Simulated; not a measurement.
# Y2Yb2Se4, a composed functional: a self-consistent calculation at fixed positions

Program: an electronic-structure code (development build), plane waves with its own PAW datasets. The cell is a known structure type with other elements put in, at an estimated volume. It was generated, and needn't be a real material.

## Input

Lengths are in Å, energies in eV and positions fractional. Keys for the starting density, mixing and convergence are left out.

```yaml
crystal:
  lattice:
    - [1.952674, 3.382128, 0.0]
    - [-1.952674, 3.382128, 0.0]
    - [0.0, 0.0, 15.52023]
  atoms:
    - { symbol: "Y", position: [0.3333, 0.3334, 0.25] }
    - { symbol: "Y", position: [0.6666, 0.6667, 0.75] }
    - { symbol: Yb, position: [0.0, 0.0, 0.0] }
    - { symbol: Yb, position: [0.0, 0.0, 0.5] }
    - { symbol: Se, position: [0.3333, 0.3334, 0.59251] }
    - { symbol: Se, position: [0.6666, 0.6667, 0.09251] }
    - { symbol: Se, position: [0.3333, 0.3334, 0.90749] }
    - { symbol: Se, position: [0.6667, 0.6667, 0.40749] }
kpoints:
  mp_grid: { grid: [5, 5, 2], shift: [0.0, 0.0, 0.0] }
magnetization:
  spin_polarized: false
scf:
  occupations: { method: cold, width: 0.0167 }
  lower_state_search: "off"
hamiltonian:
  pseudopotentials: { kind: paw }
  xc: { exchange: { rpbe: 0.82, slater: 0.18 }, correlation: pbe }
basis:
  ecutwfc: 420
```

## Result

- Free energy: -56969.2636 eV per cell, -7121.1579 eV per atom (its zero depends on the PAW datasets)
- Energy extrapolated to zero smearing: -56969.2644 eV per cell
- Valence electrons: 134
- k-points at the start of the run: 26
- Spin: not polarised

Electrons near each atom are the smooth valence density's integral over a sphere (radii in Å: Y 1.40, Yb 1.40, Se 1.40). The spheres may overlap, only waves up to 11 Å⁻¹ are summed, and the values aren't ionic charges.

| Atom | Electrons |
|---|---|
| Y 1 | 8.66 |
| Y 2 | 8.66 |
| Yb 3 | 22.36 |
| Yb 4 | 22.36 |
| Se 5 | 15.20 |
| Se 6 | 15.20 |
| Se 7 | 15.20 |
| Se 8 | 15.20 |

Long-wave Fourier components of the smooth valence density, as its integral over the cell times exp(-iG·r), in electrons:

| h k l | d, Å | Re | Im |
|---|---|---|---|
| 0 0 2 | 7.760 | 49.5 | 0.00 |
| 0 0 4 | 3.880 | 16.3 | 0.00 |
| 0 1 0 | 3.382 | 5.89 | 0.01 |
| 1 0 0 | 3.382 | 5.90 | -0.01 |
| 1 1 0 | 3.382 | 5.90 | 0.00 |
| 0 1 1 | 3.305 | 12.2 | 0.00 |
| 0 1 -1 | 3.305 | -12.2 | 0.00 |
| 1 0 1 | 3.305 | 12.2 | 0.00 |
| 1 0 -1 | 3.305 | -12.2 | 0.00 |
| 1 1 1 | 3.305 | -12.2 | 0.00 |
| 1 1 -1 | 3.305 | 12.2 | -0.01 |
| 0 1 2 | 3.100 | 29.9 | 0.00 |
| 0 1 -2 | 3.100 | 29.9 | 0.00 |
| 1 0 2 | 3.100 | 29.9 | 0.01 |

This state isn't known to be the ground state.
